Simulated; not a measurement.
# Ni2C4O8, PBE: a self-consistent calculation at fixed positions

Program: an electronic-structure code (development build), plane waves with its own PAW datasets. The cell is a known structure type with other elements put in, then strained and with its atoms displaced. It was generated, and needn't be a real material.

## Input

Lengths are in Å, energies in eV and positions fractional. Keys for the starting density, mixing and convergence are left out.

```yaml
crystal:
  lattice:
    - [-0.001994, 3.966362, 3.894018]
    - [4.006046, -0.019412, 3.911436]
    - [3.992852, 3.970587, -0.006218]
  atoms:
    - { symbol: Ni, position: [0.997385, 0.011664, 0.978355] }
    - { symbol: Ni, position: [0.245652, 0.262621, 0.224238] }
    - { symbol: C, position: [0.640647, 0.595025, 0.60899] }
    - { symbol: C, position: [0.14077, 0.615371, 0.638678] }
    - { symbol: C, position: [0.614253, 0.617831, 0.12978] }
    - { symbol: C, position: [0.628266, 0.13794, 0.632255] }
    - { symbol: O, position: [0.38319, 0.404424, 0.380552] }
    - { symbol: O, position: [0.409856, 0.85819, 0.849534] }
    - { symbol: O, position: [0.382884, 0.388117, 0.825333] }
    - { symbol: O, position: [0.901225, 0.385172, 0.84697] }
    - { symbol: O, position: [0.814673, 0.393841, 0.391622] }
    - { symbol: O, position: [0.852794, 0.835227, 0.894264] }
    - { symbol: O, position: [0.365675, 0.860076, 0.399358] }
    - { symbol: O, position: [0.8829, 0.871982, 0.39026] }
kpoints:
  mp_grid: { grid: [4, 4, 4], shift: [0.0, 0.5, 0.0] }
magnetization:
  spin_polarized: false
scf:
  occupations: { method: fermi_dirac }
  lower_state_search: "off"
hamiltonian:
  pseudopotentials: { kind: paw }
  xc: pbe
basis:
  ecutwfc: 420
```

## Result

- Free energy: -17188.5330 eV per cell, -1227.7524 eV per atom (its zero depends on the PAW datasets)
- Energy extrapolated to zero smearing: -17188.3807 eV per cell
- Valence electrons: 100
- k-points at the start of the run: 32
- Spin: not polarised

Electrons near each atom are the smooth valence density's integral over a sphere (radii in Å: Ni 1.38, C 1.06, O 0.95). The spheres may overlap, only waves up to 11 Å⁻¹ are summed, and the values aren't ionic charges.

| Atom | Electrons |
|---|---|
| Ni 1 | 18.68 |
| Ni 2 | 18.16 |
| C 3 | 3.26 |
| C 4 | 3.30 |
| C 5 | 3.25 |
| C 6 | 3.24 |
| O 7 | 5.53 |
| O 8 | 5.48 |
| O 9 | 5.64 |
| O 10 | 5.58 |
| O 11 | 5.62 |
| O 12 | 5.53 |
| O 13 | 5.51 |
| O 14 | 5.46 |

Long-wave Fourier components of the smooth valence density, as the integral over the cell of the density times exp(-iG·r), in electrons:

| h k l | d, Å | Re | Im |
|---|---|---|---|
| 0 1 0 | 4.593 | 6.24 | -9.96 |
| 0 0 1 | 4.573 | 10.3 | -6.13 |
| 1 0 0 | 4.566 | 9.53 | -9.56 |
| 1 1 1 | 4.563 | 5.52 | 9.56 |
| 0 1 1 | 4.000 | 2.12 | -0.55 |
| 1 0 1 | 3.978 | 2.57 | -0.24 |
| 1 1 0 | 3.906 | 1.20 | -0.26 |
| 1 -1 0 | 2.826 | 26.7 | 2.15 |
| 1 1 2 | 2.816 | 26.0 | 5.56 |
| 1 2 1 | 2.799 | 27.1 | 0.93 |
| 0 1 -1 | 2.795 | 25.7 | -3.85 |
| 1 0 -1 | 2.791 | 26.5 | -2.40 |
| 2 1 1 | 2.779 | 26.8 | 0.70 |
| 0 2 1 | 2.412 | 9.43 | 9.79 |

This state isn't known to be the ground state. Spin polarisation was switched off, and a magnetic state may lie much lower.
